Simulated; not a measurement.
# Pd2Ce4, PBE: a self-consistent calculation at fixed positions

Program: an electronic-structure code (development build), plane waves with its own PAW datasets. The cell is disordered. It was generated, and needn't be a real material.

## Input

Lengths are in Å, energies in eV and positions fractional. Keys for the starting density, mixing and convergence are left out.

```yaml
crystal:
  lattice:
    - [5.015332, -0.901961, 0.507241]
    - [-0.52736, 5.675317, -1.092668]
    - [-0.587481, 0.916614, 5.523136]
  atoms:
    - { symbol: Pd, position: [0.581259, 0.118146, 0.799268] }
    - { symbol: Pd, position: [0.569923, 0.598395, 0.559994] }
    - { symbol: Ce, position: [0.712847, 0.735522, 0.051881] }
    - { symbol: Ce, position: [0.799811, 0.252245, 0.340586] }
    - { symbol: Ce, position: [0.139753, 0.825497, 0.504367] }
    - { symbol: Ce, position: [0.154963, 0.343832, 0.867937] }
kpoints:
  mp_grid: { grid: [4, 3, 3], shift: [0.0, 0.0, 0.5] }
magnetization:
  spin_polarized: false
scf:
  occupations: { method: fermi_dirac }
  lower_state_search: "off"
hamiltonian:
  pseudopotentials: { kind: paw }
  xc: pbe
basis:
  ecutwfc: 420
```

## Result

- Free energy: -40249.0604 eV per cell, -6708.1767 eV per atom (its zero depends on the PAW datasets)
- Energy extrapolated to zero smearing: -40248.6652 eV per cell
- Valence electrons: 84
- k-points at the start of the run: 19
- Spin: not polarised

Electrons near each atom are the smooth valence density's integral over a sphere (radii in Å: Pd 1.40, Ce 1.40). The spheres may overlap, only waves up to 11 Å⁻¹ are summed, and the values aren't ionic charges.

| Atom | Electrons |
|---|---|
| Pd 1 | 17.38 |
| Pd 2 | 17.39 |
| Ce 3 | 9.48 |
| Ce 4 | 9.49 |
| Ce 5 | 9.46 |
| Ce 6 | 9.49 |

Long-wave Fourier components of the smooth valence density, as its integral over the cell times exp(-iG·r), in electrons:

| h k l | d, Å | Re | Im |
|---|---|---|---|
| 0 0 1 | 5.624 | -9.13 | 17.3 |
| 0 1 0 | 5.570 | -3.06 | -1.04 |
| 1 0 0 | 4.912 | -16.6 | 16.6 |
| 1 -1 0 | 4.337 | 0.28 | 2.53 |
| 0 1 -1 | 4.011 | 1.16 | -13.5 |
| 0 1 1 | 3.906 | 14.1 | -6.86 |
| 1 0 -1 | 3.775 | 1.14 | 14.8 |
| 1 0 1 | 3.629 | 5.96 | -13.6 |
| 1 -1 -1 | 3.459 | -3.67 | 8.61 |
| 1 -1 1 | 3.411 | -3.97 | 2.33 |
| 1 1 0 | 3.258 | 2.08 | -1.24 |
| 1 1 -1 | 2.872 | -10.9 | 17.2 |
| 0 0 2 | 2.812 | 4.29 | 3.82 |
| 0 2 0 | 2.785 | -7.11 | -14.9 |

This state isn't known to be the ground state.
